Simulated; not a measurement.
# KNH2, a composed functional: a self-consistent calculation at fixed positions

Program: an electronic-structure code (development build), plane waves with its own PAW datasets. The cell is a known structure type with other elements put in, at an estimated volume. It was generated, and needn't be a real material.

## Input

Lengths are in Å, energies in eV and positions fractional. Keys for the starting density, mixing and convergence are left out.

```yaml
crystal:
  lattice:
    - [2.218219, 2.487396, 0.0]
    - [2.218219, -2.487396, 0.0]
    - [-1.376123, 0.0, -6.614031]
  atoms:
    - { symbol: K, position: [0.0, 0.0, 0.0] }
    - { symbol: "N", position: [0.014, 0.014, 0.514] }
    - { symbol: H, position: [0.221, 0.833, 0.583] }
    - { symbol: H, position: [0.833, 0.221, 0.583] }
kpoints:
  mp_grid: { grid: [6, 6, 3], shift: [0.0, 0.0, 0.5] }
magnetization:
  spin_polarized: false
scf:
  occupations: { method: fermi_dirac, width: 0.0239 }
  lower_state_search: "off"
hamiltonian:
  pseudopotentials: { kind: paw }
  xc:
    exchange: { pbe: { weight: 1.0, kappa: 1.26, mu: 0.1874 } }
    correlation: lda
basis:
  ecutwfc: 420
```

## Result

- Free energy: -1973.7133 eV per cell, -493.4283 eV per atom (its zero depends on the PAW datasets)
- Energy extrapolated to zero smearing: -1973.7124 eV per cell
- Valence electrons: 16
- k-points at the start of the run: 34
- Spin: not polarised

Electrons near each atom are the smooth valence density's integral over a sphere (radii in Å: K 1.40, N 1.02, H 0.66). The spheres may overlap, only waves up to 11 Å⁻¹ are summed, and the values aren't ionic charges.

| Atom | Electrons |
|---|---|
| K 1 | 7.84 |
| N 2 | 4.99 |
| H 3 | 0.87 |
| H 4 | 0.87 |

Long-wave Fourier components of the smooth valence density, as its integral over the cell times exp(-iG·r), in electrons:

| h k l | d, Å | Re | Im |
|---|---|---|---|
| 0 0 1 | 6.614 | 1.15 | 1.24 |
| 0 0 2 | 3.307 | 9.70 | -1.59 |
| 0 1 0 | 3.272 | 9.60 | -0.41 |
| 1 0 0 | 3.272 | 9.60 | -0.41 |
| 0 1 -1 | 3.130 | 1.21 | -0.12 |
| 1 0 -1 | 3.130 | 1.21 | -0.12 |
| 0 1 1 | 2.769 | 1.25 | 0.79 |
| 1 0 1 | 2.769 | 1.25 | 0.79 |
| 0 1 -2 | 2.528 | 7.29 | 0.50 |
| 1 0 -2 | 2.528 | 7.29 | 0.50 |
| 1 -1 0 | 2.487 | 6.40 | 0.00 |
| 1 -1 1 | 2.328 | 1.71 | -0.13 |
| 1 -1 -1 | 2.328 | 1.71 | 0.13 |
| 0 0 3 | 2.205 | 1.38 | 1.38 |

This state isn't known to be the ground state.
